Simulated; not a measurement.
# PCuHf, r2SCAN: a self-consistent calculation at fixed positions

Program: an electronic-structure code (development build), plane waves with its own PAW datasets. The cell is strained, with displaced atoms. It was generated, and needn't be a real material.

## Input

Lengths are in Å, energies in eV and positions fractional. Keys for the starting density, mixing and convergence are left out.

```yaml
crystal:
  lattice:
    - [1.876018, 3.281561, 0.098143]
    - [-1.891447, 3.290469, 0.130572]
    - [-0.052582, 0.214115, 6.127434]
  atoms:
    - { symbol: P, position: [0.271101, 0.467351, 0.216843] }
    - { symbol: Cu, position: [0.214564, 0.357556, 0.69558] }
    - { symbol: Hf, position: [0.964121, 0.983152, 0.974825] }
kpoints:
  mp_grid: { grid: [6, 6, 3], shift: [0.5, 0.5, 0.5] }
magnetization:
  spin_polarized: false
scf:
  occupations: { method: fermi_dirac, width: 0.0757 }
  lower_state_search: "off"
hamiltonian:
  pseudopotentials: { kind: paw }
  xc: r2scan
basis:
  ecutwfc: 500
```

## Result

- Free energy: -23121.9467 eV per cell, -7707.3156 eV per atom (its zero depends on the PAW datasets)
- Energy extrapolated to zero smearing: -23121.9338 eV per cell
- Valence electrons: 50
- k-points at the start of the run: 54
- Spin: not polarised

Electrons near each atom are the smooth valence density's integral over a sphere (radii in Å: P 1.39, Cu 1.40, Hf 1.40). The spheres may overlap, only waves up to 11 Å⁻¹ are summed, and the values aren't ionic charges.

| Atom | Electrons |
|---|---|
| P 1 | 4.68 |
| Cu 2 | 18.28 |
| Hf 3 | 24.05 |

Long-wave Fourier components of the smooth valence density, as its integral over the cell times exp(-iG·r), in electrons:

| h k l | d, Å | Re | Im |
|---|---|---|---|
| 0 0 1 | 6.116 | 17.8 | 16.3 |
| 1 1 0 | 3.280 | 3.57 | 14.8 |
| 0 1 0 | 3.272 | 6.56 | -10.2 |
| 1 0 0 | 3.261 | 20.9 | -12.7 |
| 0 0 2 | 3.058 | 3.55 | -4.52 |
| 1 1 1 | 2.978 | 15.4 | -5.78 |
| 0 1 1 | 2.946 | 29.5 | 1.22 |
| 1 0 1 | 2.902 | 26.3 | 13.7 |
| 1 0 -1 | 2.854 | 4.15 | 2.13 |
| 0 1 -1 | 2.828 | 8.84 | 9.65 |
| 1 1 -1 | 2.810 | 24.9 | 13.2 |
| 1 1 2 | 2.319 | 24.3 | 10.7 |
| 0 1 2 | 2.291 | 13.5 | 18.8 |
| 1 0 2 | 2.253 | 1.82 | 15.4 |

This state isn't known to be the ground state.
